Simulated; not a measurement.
# B4Rh6La2, a composed functional: a self-consistent calculation at fixed positions

Program: an electronic-structure code (development build), plane waves with its own PAW datasets. The cell is a known structure type with other elements put in, at an estimated volume. It was generated, and needn't be a real material.

## Input

Lengths are in Å, energies in eV and positions fractional. Keys for the starting density, mixing and convergence are left out.

```yaml
crystal:
  lattice:
    - [2.648983, 4.588173, 0.0]
    - [-2.648983, 4.588173, 0.0]
    - [0.0, 0.0, 6.645792]
  atoms:
    - { symbol: B, position: [0.3333, 0.3334, 0.0] }
    - { symbol: B, position: [0.6666, 0.6667, 0.5] }
    - { symbol: B, position: [0.6667, 0.6666, 0.0] }
    - { symbol: B, position: [0.3334, 0.3333, 0.5] }
    - { symbol: Rh, position: [0.48, 0.51, 0.25] }
    - { symbol: Rh, position: [0.49, 0.99, 0.75] }
    - { symbol: Rh, position: [0.01, 0.48, 0.25] }
    - { symbol: Rh, position: [0.52, 0.49, 0.75] }
    - { symbol: Rh, position: [0.51, 0.01, 0.25] }
    - { symbol: Rh, position: [0.99, 0.52, 0.75] }
    - { symbol: La, position: [0.0, 0.0, 0.0] }
    - { symbol: La, position: [0.0, 0.0, 0.5] }
kpoints:
  mp_grid: { grid: [4, 4, 3], shift: [0.0, 0.0, 0.0] }
magnetization:
  spin_polarized: false
scf:
  occupations: { method: fermi_dirac }
  lower_state_search: "off"
hamiltonian:
  pseudopotentials: { kind: paw }
  xc:
    exchange: { pbe: { weight: 1.0, kappa: 1.257, mu: 0.1666 } }
    correlation: pbe
basis:
  ecutwfc: 420
```

## Result

- Free energy: -51226.6526 eV per cell, -4268.8877 eV per atom (its zero depends on the PAW datasets)
- Energy extrapolated to zero smearing: -51226.5716 eV per cell
- Valence electrons: 136
- k-points at the start of the run: 26
- Spin: not polarised

Electrons near each atom are the smooth valence density's integral over a sphere (radii in Å: B 1.15, Rh 1.40, La 1.40). The spheres may overlap, only waves up to 11 Å⁻¹ are summed, and the values aren't ionic charges.

| Atom | Electrons |
|---|---|
| B 1 | 2.87 |
| B 2 | 2.87 |
| B 3 | 2.87 |
| B 4 | 2.87 |
| Rh 5 | 16.66 |
| Rh 6 | 16.66 |
| Rh 7 | 16.66 |
| Rh 8 | 16.66 |
| Rh 9 | 16.66 |
| Rh 10 | 16.66 |
| La 11 | 8.37 |
| La 12 | 8.37 |

Long-wave Fourier components of the smooth valence density, as its integral over the cell times exp(-iG·r), in electrons:

| h k l | d, Å | Re | Im |
|---|---|---|---|
| 0 1 0 | 4.588 | -17.8 | 0.00 |
| 1 0 0 | 4.588 | -17.8 | 0.00 |
| 1 1 0 | 4.588 | -17.8 | 0.00 |
| 0 1 1 | 3.776 | -3.17 | 0.00 |
| 0 1 -1 | 3.776 | 3.17 | 0.00 |
| 1 0 1 | 3.776 | -3.17 | 0.00 |
| 1 0 -1 | 3.776 | 3.17 | 0.00 |
| 1 1 1 | 3.776 | 3.17 | 0.00 |
| 1 1 -1 | 3.776 | -3.17 | 0.00 |
| 0 0 2 | 3.323 | -53.7 | 0.00 |
| 0 1 2 | 2.691 | 23.5 | 0.00 |
| 0 1 -2 | 2.691 | 23.5 | 0.00 |
| 1 0 2 | 2.691 | 23.5 | 0.00 |
| 1 0 -2 | 2.691 | 23.5 | 0.00 |

This state isn't known to be the ground state.
